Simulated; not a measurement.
# Cl8Pd4, a composed functional: a self-consistent calculation at fixed positions

Program: an electronic-structure code (development build), plane waves with its own PAW datasets. The cell is a known structure type with other elements put in, at an estimated volume. It was generated, and needn't be a real material.

## Input

Lengths are in Å, energies in eV and positions fractional. Keys for the starting density, mixing and convergence are left out.

```yaml
crystal:
  lattice:
    - [5.742138, 0.0, 0.0]
    - [0.0, 7.381523, 0.0]
    - [-1.376542, 0.0, 5.733709]
  atoms:
    - { symbol: Cl, position: [0.017, 0.085, 0.269] }
    - { symbol: Cl, position: [0.983, 0.585, 0.231] }
    - { symbol: Cl, position: [0.983, 0.915, 0.731] }
    - { symbol: Cl, position: [0.017, 0.415, 0.769] }
    - { symbol: Cl, position: [0.54, 0.332, 0.263] }
    - { symbol: Cl, position: [0.46, 0.832, 0.237] }
    - { symbol: Cl, position: [0.46, 0.668, 0.737] }
    - { symbol: Cl, position: [0.54, 0.168, 0.763] }
    - { symbol: Pd, position: [0.236, 0.628, 0.997] }
    - { symbol: Pd, position: [0.764, 0.128, 0.503] }
    - { symbol: Pd, position: [0.764, 0.372, 0.003] }
    - { symbol: Pd, position: [0.236, 0.872, 0.497] }
kpoints:
  mp_grid: { grid: [3, 3, 3], shift: [0.0, 0.0, 0.0] }
magnetization:
  spin_polarized: false
scf:
  occupations: { method: fermi_dirac }
  lower_state_search: "off"
hamiltonian:
  pseudopotentials: { kind: paw }
  xc: { exchange: { pbe: 0.57, b88: 0.43 }, correlation: pbe }
basis:
  ecutwfc: 420
```

## Result

- Free energy: -36575.0171 eV per cell, -3047.9181 eV per atom (its zero depends on the PAW datasets)
- Energy extrapolated to zero smearing: -36575.0161 eV per cell
- Valence electrons: 128
- k-points at the start of the run: 10
- Spin: not polarised

Electrons near each atom are the smooth valence density's integral over a sphere (radii in Å: Cl 1.28, Pd 1.40). The spheres may overlap, only waves up to 11 Å⁻¹ are summed, and the values aren't ionic charges.

| Atom | Electrons |
|---|---|
| Cl 1 | 6.37 |
| Cl 2 | 6.37 |
| Cl 3 | 6.37 |
| Cl 4 | 6.37 |
| Cl 5 | 6.36 |
| Cl 6 | 6.36 |
| Cl 7 | 6.36 |
| Cl 8 | 6.36 |
| Pd 9 | 17.65 |
| Pd 10 | 17.65 |
| Pd 11 | 17.65 |
| Pd 12 | 17.65 |

Long-wave Fourier components of the smooth valence density, as its integral over the cell times exp(-iG·r), in electrons:

| h k l | d, Å | Re | Im |
|---|---|---|---|
| 1 0 0 | 5.583 | 6.07 | 0.00 |
| 0 1 1 | 4.528 | -41.6 | 0.00 |
| 0 1 -1 | 4.528 | -41.6 | 0.00 |
| 1 1 0 | 4.453 | 44.7 | 0.00 |
| 1 -1 0 | 4.453 | -44.7 | 0.00 |
| 1 1 -1 | 3.885 | -1.32 | 0.00 |
| 1 -1 -1 | 3.885 | -1.32 | 0.00 |
| 0 2 0 | 3.691 | -2.56 | 0.00 |
| 1 1 1 | 3.237 | -8.98 | 0.00 |
| 1 -1 1 | 3.237 | -8.98 | 0.00 |
| 0 2 1 | 3.103 | 0.67 | 0.00 |
| 0 2 -1 | 3.103 | -0.67 | 0.00 |
| 1 2 0 | 3.079 | 13.7 | 0.00 |
| 1 -2 0 | 3.079 | 13.7 | 0.00 |

This state isn't known to be the ground state.
